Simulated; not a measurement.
# Te2KLaCa2H2Br2, PBE: a self-consistent calculation at fixed positions

Program: an electronic-structure code (development build), plane waves with its own PAW datasets. The cell is a stack of two films. It was generated, and needn't be a real material.

## Input

Lengths are in Å, energies in eV and positions fractional. Keys for the starting density, mixing and convergence are left out.

```yaml
crystal:
  lattice:
    - [8.366019, 0.036101, -0.098374]
    - [-0.585366, 4.179774, -0.000444]
    - [-0.098308, -0.015126, 8.255219]
  atoms:
    - { symbol: Te, position: [0.815604, 0.61873, 0.474256] }
    - { symbol: Te, position: [0.297509, 0.876583, 0.196426] }
    - { symbol: K, position: [0.584112, 0.54042, 0.075271] }
    - { symbol: La, position: [0.06103, 0.232961, 0.325346] }
    - { symbol: Ca, position: [0.573942, 0.347697, 0.70352] }
    - { symbol: Ca, position: [0.280451, 0.909269, 0.874568] }
    - { symbol: H, position: [0.442675, 0.390467, 0.881356] }
    - { symbol: H, position: [0.436349, 0.865345, 0.674329] }
    - { symbol: Br, position: [0.103277, 0.376836, 0.67871] }
    - { symbol: Br, position: [0.764903, 0.884074, 0.87764] }
kpoints:
  mp_grid: { grid: [2, 4, 2], shift: [0.0, 0.0, 0.5] }
magnetization:
  spin_polarized: false
scf:
  occupations: { method: fermi_dirac }
  lower_state_search: "off"
hamiltonian:
  pseudopotentials: { kind: paw }
  xc: pbe
basis:
  ecutwfc: 420
```

## Result

- Free energy: -30988.1382 eV per cell, -3098.8138 eV per atom (its zero depends on the PAW datasets)
- Energy extrapolated to zero smearing: -30988.1365 eV per cell
- Valence electrons: 88
- k-points at the start of the run: 8
- Spin: not polarised

Electrons near each atom are the smooth valence density's integral over a sphere (radii in Å: Te 1.40, K 1.40, La 1.40, Ca 1.40, H 0.66, Br 1.40). The spheres may overlap, only waves up to 11 Å⁻¹ are summed, and the values aren't ionic charges.

| Atom | Electrons |
|---|---|
| Te 1 | 14.22 |
| Te 2 | 14.37 |
| K 3 | 8.05 |
| La 4 | 8.21 |
| Ca 5 | 8.55 |
| Ca 6 | 8.55 |
| H 7 | 0.73 |
| H 8 | 0.66 |
| Br 9 | 6.12 |
| Br 10 | 6.17 |

Long-wave Fourier components of the smooth valence density, as its integral over the cell times exp(-iG·r), in electrons:

| h k l | d, Å | Re | Im |
|---|---|---|---|
| 1 0 0 | 8.288 | -2.87 | -2.96 |
| 0 0 1 | 8.254 | -1.04 | -1.75 |
| 1 0 -1 | 5.920 | -7.45 | -7.55 |
| 1 0 1 | 5.780 | -26.0 | -19.3 |
| 0 1 0 | 4.182 | -3.82 | 10.2 |
| 2 0 0 | 4.144 | -14.7 | 0.62 |
| 0 0 2 | 4.127 | -6.95 | 0.57 |
| 1 -1 0 | 3.954 | 1.21 | -17.5 |
| 2 0 -1 | 3.740 | -10.0 | -7.27 |
| 0 1 -1 | 3.736 | 5.22 | 9.53 |
| 1 0 -2 | 3.730 | 8.04 | 9.00 |
| 0 1 1 | 3.725 | 20.5 | 1.14 |
| 2 0 1 | 3.668 | 3.30 | 0.64 |
| 1 0 2 | 3.659 | 0.47 | 31.6 |

This state isn't known to be the ground state.
